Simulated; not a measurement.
# H2Al2Er, PBE: a self-consistent calculation at fixed positions

Program: an electronic-structure code (development build), plane waves with its own PAW datasets. The cell is a known structure type with other elements put in, then strained and with its atoms displaced. It was generated, and needn't be a real material.

## Input

Lengths are in Å, energies in eV and positions fractional. Keys for the starting density, mixing and convergence are left out.

```yaml
crystal:
  lattice:
    - [2.208181, 3.891454, 0.002184]
    - [-2.199055, 3.886185, -0.004217]
    - [0.006678, -0.001225, 4.608489]
  atoms:
    - { symbol: H, position: [0.335641, 0.338493, 0.08979] }
    - { symbol: H, position: [0.671942, 0.668348, 0.900968] }
    - { symbol: Al, position: [0.345314, 0.316182, 0.459711] }
    - { symbol: Al, position: [0.666677, 0.650285, 0.53565] }
    - { symbol: Er, position: [0.992078, 0.000513, 0.00319] }
kpoints:
  mp_grid: { grid: [5, 5, 4], shift: [0.0, 0.5, 0.0] }
magnetization:
  spin_polarized: true
scf:
  occupations: { method: fermi_dirac }
hamiltonian:
  pseudopotentials: { kind: paw }
  xc: pbe
basis:
  ecutwfc: 420
```

## Result

- Free energy: -13195.2230 eV per cell, -2639.0446 eV per atom (its zero depends on the PAW datasets)
- Energy extrapolated to zero smearing: -13195.1354 eV per cell
- Valence electrons: 30
- k-points at the start of the run: 51
- Spin: collinear
- Total spin moment of the cell: about 2.3 μB

Electrons near each atom are the smooth valence density's integral over a sphere (radii in Å: H 0.66, Al 1.40, Er 1.40). The spheres may overlap, only waves up to 11 Å⁻¹ are summed, and the values aren't ionic charges. The spin moments are the program's own, from other spheres that don't overlap.

| Atom | Electrons | Spin moment, μB |
|---|---|---|
| H 1 | 0.66 | 0.00 |
| H 2 | 0.66 | 0.00 |
| Al 3 | 2.24 | 0.00 |
| Al 4 | 2.25 | 0.00 |
| Er 5 | 19.83 | 2.32 |

Long-wave Fourier components of the smooth valence density, as its integral over the cell times exp(-iG·r), in electrons:

| h k l | d, Å | Re | Im |
|---|---|---|---|
| 0 0 1 | 4.609 | 16.2 | -0.37 |
| 1 1 0 | 3.889 | 14.8 | 0.75 |
| 1 0 0 | 3.838 | 14.6 | 0.90 |
| 0 1 0 | 3.830 | 14.6 | -0.15 |
| 1 1 -1 | 2.973 | 13.4 | 1.07 |
| 1 1 1 | 2.971 | 15.2 | 0.44 |
| 1 0 1 | 2.953 | 13.4 | 0.42 |
| 0 1 -1 | 2.950 | 15.1 | 0.30 |
| 1 0 -1 | 2.946 | 15.1 | 0.96 |
| 0 1 1 | 2.942 | 13.3 | -0.32 |
| 0 0 2 | 2.304 | 12.4 | -0.44 |
| 2 1 0 | 2.237 | 12.5 | 1.03 |
| 1 2 0 | 2.232 | 12.5 | 0.40 |
| 1 -1 0 | 2.204 | 12.3 | 0.62 |

This state isn't known to be the ground state. An open f shell has many self-consistent states, and a run often ends in a higher one.
